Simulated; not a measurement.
# Cu2F4, r2SCAN +U: a self-consistent calculation at fixed positions

Program: an electronic-structure code (development build), plane waves with its own PAW datasets. The cell is a known structure type with other elements put in, at an estimated volume. It was generated, and needn't be a real material.

## Input

Lengths are in Å, energies in eV and positions fractional. Keys for the starting density, mixing and convergence are left out.

```yaml
crystal:
  lattice:
    - [4.77293934, 0.0, 0.0]
    - [0.0, 4.77293934, 0.0]
    - [0.0, 0.0, 3.13749968]
  atoms:
    - { symbol: Cu, position: [0.0, 0.0, 0.0], spin: 1.0 }
    - { symbol: Cu, position: [0.5, 0.5, 0.5], spin: -1.0 }
    - { symbol: F, position: [0.304, 0.304, 0.0] }
    - { symbol: F, position: [0.696, 0.696, 0.0] }
    - { symbol: F, position: [0.804, 0.196, 0.5] }
    - { symbol: F, position: [0.196, 0.804, 0.5] }
kpoints:
  mp_grid: { grid: [4, 4, 6], shift: [0.0, 0.0, 0.0] }
magnetization:
  spin_polarized: true
scf:
  occupations: { method: fermi_dirac, width: 0.0749 }
hamiltonian:
  pseudopotentials: { kind: paw }
  xc: r2scan
  hubbard:
    projectors: all-electron-ortho-atomic
    sites: [{ species: Cu, l: d, u_eff: 6.01 }]
basis:
  ecutwfc: 500
```

## Result

- Free energy: -16499.1257 eV per cell, -2749.8543 eV per atom (its zero depends on the PAW datasets)
- Energy extrapolated to zero smearing: -16499.1257 eV per cell
- Valence electrons: 66
- k-points at the start of the run: 28
- Spin: collinear
- Total spin moment of the cell: about 0.0 μB

Electrons near each atom are the smooth valence density's integral over a sphere (radii in Å: Cu 1.40, F 0.96). The spheres may overlap, only waves up to 11 Å⁻¹ are summed, and the values aren't ionic charges. The spin moments are the program's own, from other spheres that don't overlap.

| Atom | Electrons | Spin moment, μB |
|---|---|---|
| Cu 1 | 18.39 | 0.88 |
| Cu 2 | 18.39 | -0.88 |
| F 3 | 6.76 | 0.02 |
| F 4 | 6.76 | 0.02 |
| F 5 | 6.76 | -0.02 |
| F 6 | 6.76 | -0.02 |

Long-wave Fourier components of the smooth valence density, as its integral over the cell times exp(-iG·r), in electrons:

| h k l | d, Å | Re | Im |
|---|---|---|---|
| 1 1 0 | 3.375 | 32.5 | 0.00 |
| 1 -1 0 | 3.375 | 32.5 | 0.00 |
| 0 1 1 | 2.622 | 20.1 | 0.00 |
| 0 1 -1 | 2.622 | 20.1 | 0.00 |
| 1 0 1 | 2.622 | 20.1 | 0.00 |
| 1 0 -1 | 2.622 | 20.1 | 0.00 |
| 0 2 0 | 2.386 | 10.9 | 0.00 |
| 2 0 0 | 2.386 | 10.9 | 0.00 |
| 1 1 1 | 2.298 | -16.2 | 0.00 |
| 1 1 -1 | 2.298 | -16.2 | 0.00 |
| 1 -1 1 | 2.298 | 16.2 | 0.00 |
| 1 -1 -1 | 2.298 | 16.2 | 0.00 |
| 1 2 0 | 2.135 | 10.3 | 0.00 |
| 1 -2 0 | 2.135 | -10.3 | 0.00 |

This state isn't known to be the ground state.
